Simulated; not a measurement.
# IH, a composed functional: a self-consistent calculation at fixed positions

Program: an electronic-structure code (development build), plane waves with its own PAW datasets. The cell is a known structure type with other elements put in, at an estimated volume. It was generated, and needn't be a real material.

## Input

Lengths are in Å, energies in eV and positions fractional. Keys for the starting density, mixing and convergence are left out.

```yaml
crystal:
  lattice:
    - [0.0, 2.782617, 2.782617]
    - [2.782617, 0.0, 2.782617]
    - [2.782617, 2.782617, 0.0]
  atoms:
    - { symbol: I, position: [0.0, 0.0, 0.0] }
    - { symbol: H, position: [0.5, 0.5, 0.5] }
kpoints:
  mp_grid: { grid: [3, 3, 3], shift: [0, 0, 0] }
magnetization:
  spin_polarized: false
scf:
  occupations: { method: fermi_dirac }
hamiltonian:
  pseudopotentials: { kind: paw }
  xc: { exchange: pbe, correlation: pbe, exx: { coeff: 0.355 } }
basis:
  ecutwfc: 420
```

## Result

The hybrid ran on the mesh above. Its free energy and density were then corrected to a 6×6×6 mesh, by adding the change that a PBE run showed between the two meshes.

- Free energy: -7531.3781 eV per cell, -3765.6890 eV per atom (its zero depends on the PAW datasets)
- Valence electrons: 18
- k-points at the start of the run: 4
- Spin: not polarised

Electrons near each atom are the smooth valence density's integral over a sphere (radii in Å: I 1.40, H 0.66). The spheres may overlap, only waves up to 11 Å⁻¹ are summed, and the values aren't ionic charges.

| Atom | Electrons |
|---|---|
| I 1 | 14.99 |
| H 2 | 0.32 |

Long-wave Fourier components of the smooth valence density, as the integral over the cell of the density times exp(-iG·r), in electrons:

| h k l | d, Å | Re | Im |
|---|---|---|---|
| 0 0 1 | 3.213 | 10.2 | 0.00 |
| 0 1 0 | 3.213 | 10.2 | 0.00 |
| 1 0 0 | 3.213 | 10.2 | 0.00 |
| 1 1 1 | 3.213 | 10.2 | 0.00 |
| 0 1 1 | 2.783 | 9.81 | 0.00 |
| 1 0 1 | 2.783 | 9.81 | 0.00 |
| 1 1 0 | 2.783 | 9.81 | 0.00 |
| 0 1 -1 | 1.968 | 6.52 | 0.00 |
| 1 0 -1 | 1.968 | 6.52 | 0.00 |
| 1 1 2 | 1.968 | 6.52 | 0.00 |
| 1 2 1 | 1.968 | 6.52 | 0.00 |
| 1 -1 0 | 1.968 | 6.52 | 0.00 |
| 2 1 1 | 1.968 | 6.52 | 0.00 |
| 0 1 2 | 1.678 | 4.90 | 0.00 |

This state isn't known to be the ground state.
